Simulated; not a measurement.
# F6CrHg, a composed functional: a self-consistent calculation at fixed positions

Program: an electronic-structure code (development build), plane waves with its own PAW datasets. The cell is strained, with displaced atoms. It was generated, and needn't be a real material.

## Input

Lengths are in Å, energies in eV and positions fractional. Keys for the starting density, mixing and convergence are left out.

```yaml
crystal:
  lattice:
    - [5.071896, 0.097365, 0.055242]
    - [-2.451628, 4.477543, 0.015584]
    - [-0.00499, -2.97122, 4.826814]
  atoms:
    - { symbol: F, position: [0.254262, 0.912244, 0.787073] }
    - { symbol: F, position: [0.849335, 0.050954, 0.733451] }
    - { symbol: F, position: [0.622112, 0.546776, 0.795605] }
    - { symbol: F, position: [0.755395, 0.167629, 0.194777] }
    - { symbol: F, position: [0.105702, 0.814088, 0.192435] }
    - { symbol: F, position: [0.354593, 0.418432, 0.211883] }
    - { symbol: Cr, position: [0.980007, 0.976073, 0.980966] }
    - { symbol: Hg, position: [0.43777, 0.986634, 0.556919] }
kpoints:
  mp_grid: { grid: [4, 5, 4], shift: [0.0, 0.0, 0.5] }
magnetization:
  spin_polarized: false
scf:
  occupations: { method: fermi_dirac }
hamiltonian:
  pseudopotentials: { kind: paw }
  xc: { exchange: r2scan, correlation: pbesol }
basis:
  ecutwfc: 500
```

## Result

- Free energy: -22092.0728 eV per cell, -2761.5091 eV per atom (its zero depends on the PAW datasets)
- Energy extrapolated to zero smearing: -22091.9027 eV per cell
- Valence electrons: 76
- k-points at the start of the run: 40
- Spin: not polarised

Electrons near each atom are the smooth valence density's integral over a sphere (radii in Å: F 0.96, Cr 1.40, Hg 1.40). The spheres may overlap, only waves up to 11 Å⁻¹ are summed, and the values aren't ionic charges.

| Atom | Electrons |
|---|---|
| F 1 | 7.08 |
| F 2 | 6.79 |
| F 3 | 6.75 |
| F 4 | 6.67 |
| F 5 | 6.72 |
| F 6 | 6.69 |
| Cr 7 | 14.49 |
| Hg 8 | 19.24 |

Long-wave Fourier components of the smooth valence density, as its integral over the cell times exp(-iG·r), in electrons:

| h k l | d, Å | Re | Im |
|---|---|---|---|
| 0 0 1 | 4.854 | 4.77 | 7.34 |
| 1 0 0 | 4.328 | -3.21 | -3.89 |
| 0 1 -1 | 4.297 | 2.12 | -10.8 |
| 1 -1 0 | 4.160 | -0.91 | -7.25 |
| 0 1 0 | 3.874 | 30.0 | 3.12 |
| 1 0 -1 | 3.778 | 25.6 | 10.7 |
| 1 -1 1 | 3.751 | 25.7 | 1.96 |
| 1 0 1 | 2.868 | 15.0 | -0.10 |
| 0 1 -2 | 2.811 | 16.1 | 10.5 |
| 1 -1 -1 | 2.780 | 16.0 | -0.63 |
| 1 1 -1 | 2.635 | 4.94 | 9.98 |
| 1 -2 1 | 2.550 | 5.98 | 0.83 |
| 2 -1 0 | 2.534 | -0.26 | 7.31 |
| 0 1 1 | 2.470 | -7.15 | 9.90 |

This state isn't known to be the ground state.
